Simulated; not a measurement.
# CaMgSi2O6, r2SCAN: a self-consistent calculation at fixed positions

Program: an electronic-structure code (development build), plane waves with its own PAW datasets. The cell is a known structure type with other elements put in, at an estimated volume. It was generated, and needn't be a real material.

## Input

Lengths are in Å, energies in eV and positions fractional. Keys for the starting density, mixing and convergence are left out.

```yaml
crystal:
  lattice:
    - [5.129231, 0.0, 0.0]
    - [-2.564615, 4.442047, 0.0]
    - [-2.564615, 1.480679, 5.691676]
  atoms:
    - { symbol: Ca, position: [0.0, 0.0, 0.0] }
    - { symbol: Mg, position: [0.5, 0.5, 0.5] }
    - { symbol: Si, position: [0.24289, 0.75711, 0.72867] }
    - { symbol: Si, position: [0.75711, 0.24289, 0.27133] }
    - { symbol: O, position: [0.49193, 0.72067, 0.73179] }
    - { symbol: O, position: [0.27933, 0.03947, 0.73179] }
    - { symbol: O, position: [0.96053, 0.50807, 0.73179] }
    - { symbol: O, position: [0.50807, 0.27933, 0.26821] }
    - { symbol: O, position: [0.72067, 0.96053, 0.26821] }
    - { symbol: O, position: [0.03947, 0.49193, 0.26821] }
kpoints:
  mp_grid: { grid: [4, 4, 3], shift: [0.5, 0.5, 0.0] }
magnetization:
  spin_polarized: false
scf:
  occupations: { method: fermi_dirac, width: 0.1326 }
  lower_state_search: "off"
hamiltonian:
  pseudopotentials: { kind: paw }
  xc: r2scan
basis:
  ecutwfc: 500
```

## Result

- Free energy: -8441.7988 eV per cell, -844.1799 eV per atom (its zero depends on the PAW datasets)
- Energy extrapolated to zero smearing: -8441.7988 eV per cell
- Valence electrons: 64
- k-points at the start of the run: 24
- Spin: not polarised

Electrons near each atom are the smooth valence density's integral over a sphere (radii in Å: Ca 1.40, Mg 1.40, Si 1.40, O 0.95). The spheres may overlap, only waves up to 11 Å⁻¹ are summed, and the values aren't ionic charges.

| Atom | Electrons |
|---|---|
| Ca 1 | 8.29 |
| Mg 2 | 8.98 |
| Si 3 | 10.47 |
| Si 4 | 10.47 |
| O 5 | 6.06 |
| O 6 | 6.06 |
| O 7 | 6.06 |
| O 8 | 6.06 |
| O 9 | 6.06 |
| O 10 | 6.06 |

Long-wave Fourier components of the smooth valence density, as the integral over the cell of the density times exp(-iG·r), in electrons:

| h k l | d, Å | Re | Im |
|---|---|---|---|
| 0 0 1 | 5.692 | -5.27 | 0.00 |
| 0 1 0 | 4.299 | -3.11 | 0.00 |
| 1 -1 -1 | 4.299 | -3.11 | 0.00 |
| 1 0 0 | 4.299 | -3.11 | 0.00 |
| 0 1 1 | 3.941 | 3.24 | 0.00 |
| 1 -1 0 | 3.941 | 3.24 | 0.00 |
| 1 0 -1 | 3.941 | 3.24 | 0.00 |
| 0 1 -1 | 3.078 | 22.5 | 0.00 |
| 1 0 1 | 3.078 | 22.5 | 0.00 |
| 1 -1 -2 | 3.078 | 22.5 | 0.00 |
| 0 0 2 | 2.846 | -15.9 | 0.00 |
| 0 1 2 | 2.707 | 2.05 | 0.00 |
| 1 0 -2 | 2.707 | 2.05 | 0.00 |
| 1 -1 1 | 2.707 | 2.05 | 0.00 |

This state isn't known to be the ground state.
